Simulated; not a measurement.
# ErNa5, PBE: a self-consistent calculation at fixed positions

Program: an electronic-structure code (development build), plane waves with its own PAW datasets. The cell is a known structure type with other elements put in, at an estimated volume. It was generated, and needn't be a real material.

## Input

Lengths are in Å, energies in eV and positions fractional. Keys for the starting density, mixing and convergence are left out.

```yaml
crystal:
  lattice:
    - [2.823813, 4.890986, 0.0]
    - [-2.823813, 4.890986, 0.0]
    - [0.0, 0.0, 4.761545]
  atoms:
    - { symbol: Er, position: [0.0, 0.0, 0.0] }
    - { symbol: Na, position: [0.3333, 0.3334, 0.0] }
    - { symbol: Na, position: [0.6666, 0.6667, 0.0] }
    - { symbol: Na, position: [0.5, 0.5, 0.5] }
    - { symbol: Na, position: [0.5, 0.0, 0.5] }
    - { symbol: Na, position: [0.0, 0.5, 0.5] }
kpoints:
  mp_grid: { grid: [4, 4, 4], shift: [0.0, 0.0, 0.5] }
magnetization:
  spin_polarized: false
scf:
  occupations: { method: fermi_dirac }
  lower_state_search: "off"
hamiltonian:
  pseudopotentials: { kind: paw }
  xc: pbe
basis:
  ecutwfc: 420
```

## Result

- Free energy: -19514.4628 eV per cell, -3252.4105 eV per atom (its zero depends on the PAW datasets)
- Energy extrapolated to zero smearing: -19514.1313 eV per cell
- Valence electrons: 67
- k-points at the start of the run: 14
- Spin: not polarised

Electrons near each atom are the smooth valence density's integral over a sphere (radii in Å: Er 1.40, Na 1.40). The spheres may overlap, only waves up to 11 Å⁻¹ are summed, and the values aren't ionic charges.

| Atom | Electrons |
|---|---|
| Er 1 | 19.98 |
| Na 2 | 8.54 |
| Na 3 | 8.54 |
| Na 4 | 8.49 |
| Na 5 | 8.49 |
| Na 6 | 8.49 |

Long-wave Fourier components of the smooth valence density, as its integral over the cell times exp(-iG·r), in electrons:

| h k l | d, Å | Re | Im |
|---|---|---|---|
| 0 1 0 | 4.891 | 2.75 | 0.00 |
| 1 0 0 | 4.891 | 2.75 | 0.00 |
| 1 1 0 | 4.891 | 2.76 | 0.00 |
| 0 0 1 | 4.761 | 10.4 | 0.00 |
| 0 1 1 | 3.412 | 15.6 | 0.00 |
| 0 1 -1 | 3.412 | 15.6 | 0.00 |
| 1 0 1 | 3.412 | 15.6 | 0.00 |
| 1 0 -1 | 3.412 | 15.6 | 0.00 |
| 1 1 1 | 3.412 | 15.6 | 0.00 |
| 1 1 -1 | 3.412 | 15.6 | 0.00 |
| 1 -1 0 | 2.824 | 20.4 | 0.01 |
| 1 2 0 | 2.824 | 20.4 | 0.00 |
| 2 1 0 | 2.824 | 20.4 | 0.00 |
| 0 2 0 | 2.446 | 24.7 | 0.00 |

This state isn't known to be the ground state.
